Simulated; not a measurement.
# Ba2Al2Ge2H2, r2SCAN: a self-consistent calculation at fixed positions

Program: an electronic-structure code (development build), plane waves with its own PAW datasets. The cell is a known structure type with other elements put in, at an estimated volume, with no exact symmetry. It was generated, and needn't be a real material.

## Input

Lengths are in Å, energies in eV and positions fractional. Keys for the starting density, mixing and convergence are left out.

```yaml
crystal:
  lattice:
    - [2.14339703, 3.71323919, -5.06399753]
    - [-2.26841019, 3.95885791, 0.12511769]
    - [2.05007736, 4.00624541, 5.23649866]
  atoms:
    - { symbol: Ba, position: [0.006864, 0.991273, 0.996866] }
    - { symbol: Ba, position: [0.512523, 0.971218, 0.519015] }
    - { symbol: Al, position: [0.064726, 0.6748, 0.601715] }
    - { symbol: Al, position: [0.57512, 0.667994, 0.109378] }
    - { symbol: Ge, position: [0.430899, 0.371532, 0.881852] }
    - { symbol: Ge, position: [0.944922, 0.315897, 0.398047] }
    - { symbol: H, position: [0.391716, 0.658735, 0.271926] }
    - { symbol: H, position: [0.894173, 0.652497, 0.772214] }
kpoints:
  mp_grid: { grid: [3, 5, 3], shift: [0.0, 0.0, 0.5] }
magnetization:
  spin_polarized: false
scf:
  occupations: { method: gaussian, width: 0.1199 }
  lower_state_search: "off"
hamiltonian:
  pseudopotentials: { kind: paw }
  xc: r2scan
basis:
  ecutwfc: 500
```

## Result

- Free energy: -21652.0985 eV per cell, -2706.5123 eV per atom (its zero depends on the PAW datasets)
- Energy extrapolated to zero smearing: -21652.0985 eV per cell
- Valence electrons: 56
- k-points at the start of the run: 23
- Spin: not polarised

Electrons near each atom are the smooth valence density's integral over a sphere (radii in Å: Ba 1.40, Al 1.40, Ge 1.40, H 0.66). The spheres may overlap, only waves up to 11 Å⁻¹ are summed, and the values aren't ionic charges.

| Atom | Electrons |
|---|---|
| Ba 1 | 7.38 |
| Ba 2 | 7.40 |
| Al 3 | 2.14 |
| Al 4 | 2.05 |
| Ge 5 | 13.01 |
| Ge 6 | 13.03 |
| H 7 | 0.68 |
| H 8 | 0.70 |

Long-wave Fourier components of the smooth valence density, as its integral over the cell times exp(-iG·r), in electrons:

| h k l | d, Å | Re | Im |
|---|---|---|---|
| 0 0 1 | 6.084 | -0.83 | 1.95 |
| 1 0 0 | 6.012 | 0.48 | -0.68 |
| 1 0 -1 | 5.144 | -12.1 | 5.07 |
| 0 1 1 | 4.256 | -2.84 | -0.25 |
| 1 1 0 | 4.082 | 2.91 | -1.09 |
| 1 1 1 | 3.902 | -2.48 | 16.4 |
| 0 1 0 | 3.881 | -4.32 | -13.8 |
| 1 0 1 | 3.738 | -2.58 | -17.1 |
| 0 1 2 | 3.194 | 23.5 | -14.7 |
| 1 -1 -1 | 3.162 | 11.7 | -19.1 |
| 1 0 -2 | 3.132 | 1.00 | -0.25 |
| 2 0 -1 | 3.102 | -0.11 | 0.40 |
| 0 0 2 | 3.042 | 9.22 | 17.9 |
| 1 1 -1 | 3.038 | 22.8 | 13.6 |

This state isn't known to be the ground state.
